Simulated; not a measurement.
# ISc, r2SCAN: a self-consistent calculation at fixed positions

Program: an electronic-structure code (development build), plane waves with its own PAW datasets. The cell is a known structure type with other elements put in, at an estimated volume. It was generated, and needn't be a real material.

## Input

Lengths are in Å, energies in eV and positions fractional. Keys for the starting density, mixing and convergence are left out.

```yaml
crystal:
  lattice:
    - [4.021489, 0.0, 0.0]
    - [0.0, 4.021489, 0.0]
    - [0.0, 0.0, 4.021489]
  atoms:
    - { symbol: I, position: [0.5, 0.5, 0.5] }
    - { symbol: Sc, position: [0.0, 0.0, 0.0] }
kpoints:
  mp_grid: { grid: [5, 5, 5], shift: [0.0, 0.0, 0.0] }
magnetization:
  spin_polarized: false
scf:
  occupations: { method: fermi_dirac, width: 0.0609 }
  lower_state_search: "off"
hamiltonian:
  pseudopotentials: { kind: paw }
  xc: r2scan
basis:
  ecutwfc: 500
```

## Result

- Free energy: -9669.0494 eV per cell, -4834.5247 eV per atom (its zero depends on the PAW datasets)
- Energy extrapolated to zero smearing: -9669.0398 eV per cell
- Valence electrons: 28
- k-points at the start of the run: 10
- Spin: not polarised

Electrons near each atom are the smooth valence density's integral over a sphere (radii in Å: I 1.40, Sc 1.40). The spheres may overlap, only waves up to 11 Å⁻¹ are summed, and the values aren't ionic charges.

| Atom | Electrons |
|---|---|
| I 1 | 15.07 |
| Sc 2 | 9.29 |

Long-wave Fourier components of the smooth valence density, as its integral over the cell times exp(-iG·r), in electrons:

| h k l | d, Å | Re | Im |
|---|---|---|---|
| 0 0 1 | 4.021 | -4.73 | 0.00 |
| 0 1 0 | 4.021 | -4.73 | 0.00 |
| 1 0 0 | 4.021 | -4.73 | 0.00 |
| 0 1 1 | 2.844 | 15.6 | 0.00 |
| 0 1 -1 | 2.844 | 15.6 | 0.00 |
| 1 0 1 | 2.844 | 15.6 | 0.00 |
| 1 0 -1 | 2.844 | 15.6 | 0.00 |
| 1 1 0 | 2.844 | 15.6 | 0.00 |
| 1 -1 0 | 2.844 | 15.6 | 0.00 |
| 1 1 1 | 2.322 | -2.84 | 0.00 |
| 1 1 -1 | 2.322 | -2.84 | 0.00 |
| 1 -1 1 | 2.322 | -2.84 | 0.00 |
| 1 -1 -1 | 2.322 | -2.84 | 0.00 |
| 0 0 2 | 2.011 | 10.8 | 0.00 |

This state isn't known to be the ground state.
